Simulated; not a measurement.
# AgMg2La, a composed functional: a self-consistent calculation at fixed positions

Program: an electronic-structure code (development build), plane waves with its own PAW datasets. The cell is a known structure type with other elements put in, at an estimated volume, with no exact symmetry. It was generated, and needn't be a real material.

## Input

Lengths are in Å, energies in eV and positions fractional. Keys for the starting density, mixing and convergence are left out.

```yaml
crystal:
  lattice:
    - [0.10710863, 3.69808183, 3.6827917]
    - [3.68465857, 0.14217543, 3.6477249]
    - [3.76726787, 3.74562333, 0.05956613]
  atoms:
    - { symbol: Ag, position: [0.010105, 0.984602, 0.997696] }
    - { symbol: Mg, position: [0.252205, 0.267034, 0.23668] }
    - { symbol: Mg, position: [0.75732, 0.753407, 0.743889] }
    - { symbol: La, position: [0.48677, 0.508076, 0.495278] }
kpoints:
  mp_grid: { grid: [4, 5, 4], shift: [0.5, 0.0, 0.0] }
magnetization:
  spin_polarized: false
scf:
  occupations: { method: fermi_dirac }
  lower_state_search: "off"
hamiltonian:
  pseudopotentials: { kind: paw }
  xc:
    exchange: { pbe: { weight: 1.0, kappa: 0.472, mu: 0.2663 } }
    correlation: pbesol
basis:
  ecutwfc: 420
```

## Result

- Free energy: -17765.9204 eV per cell, -4441.4801 eV per atom (its zero depends on the PAW datasets)
- Energy extrapolated to zero smearing: -17765.8857 eV per cell
- Valence electrons: 50
- k-points at the start of the run: 40
- Spin: not polarised

Electrons near each atom are the smooth valence density's integral over a sphere (radii in Å: Ag 1.40, Mg 1.40, La 1.40). The spheres may overlap, only waves up to 11 Å⁻¹ are summed, and the values aren't ionic charges.

| Atom | Electrons |
|---|---|
| Ag 1 | 18.01 |
| Mg 2 | 8.97 |
| Mg 3 | 8.97 |
| La 4 | 8.30 |

Long-wave Fourier components of the smooth valence density, as its integral over the cell times exp(-iG·r), in electrons:

| h k l | d, Å | Re | Im |
|---|---|---|---|
| 1 1 1 | 4.336 | 9.11 | 0.33 |
| 0 0 1 | 4.242 | 9.44 | 0.06 |
| 1 0 0 | 4.171 | 9.34 | -1.50 |
| 0 1 0 | 4.117 | 8.34 | 1.83 |
| 0 1 1 | 3.669 | 4.16 | 1.53 |
| 1 0 1 | 3.646 | 4.15 | -0.58 |
| 1 1 0 | 3.635 | 4.23 | 2.10 |
| 1 1 2 | 2.656 | 27.9 | 1.37 |
| 2 1 1 | 2.608 | 27.4 | -0.58 |
| 1 2 1 | 2.589 | 27.1 | 0.36 |
| 1 0 -1 | 2.575 | 27.1 | -1.91 |
| 0 1 -1 | 2.542 | 26.7 | -0.96 |
| 1 -1 0 | 2.522 | 26.5 | -0.92 |
| 1 2 2 | 2.250 | 7.04 | 1.45 |

This state isn't known to be the ground state.
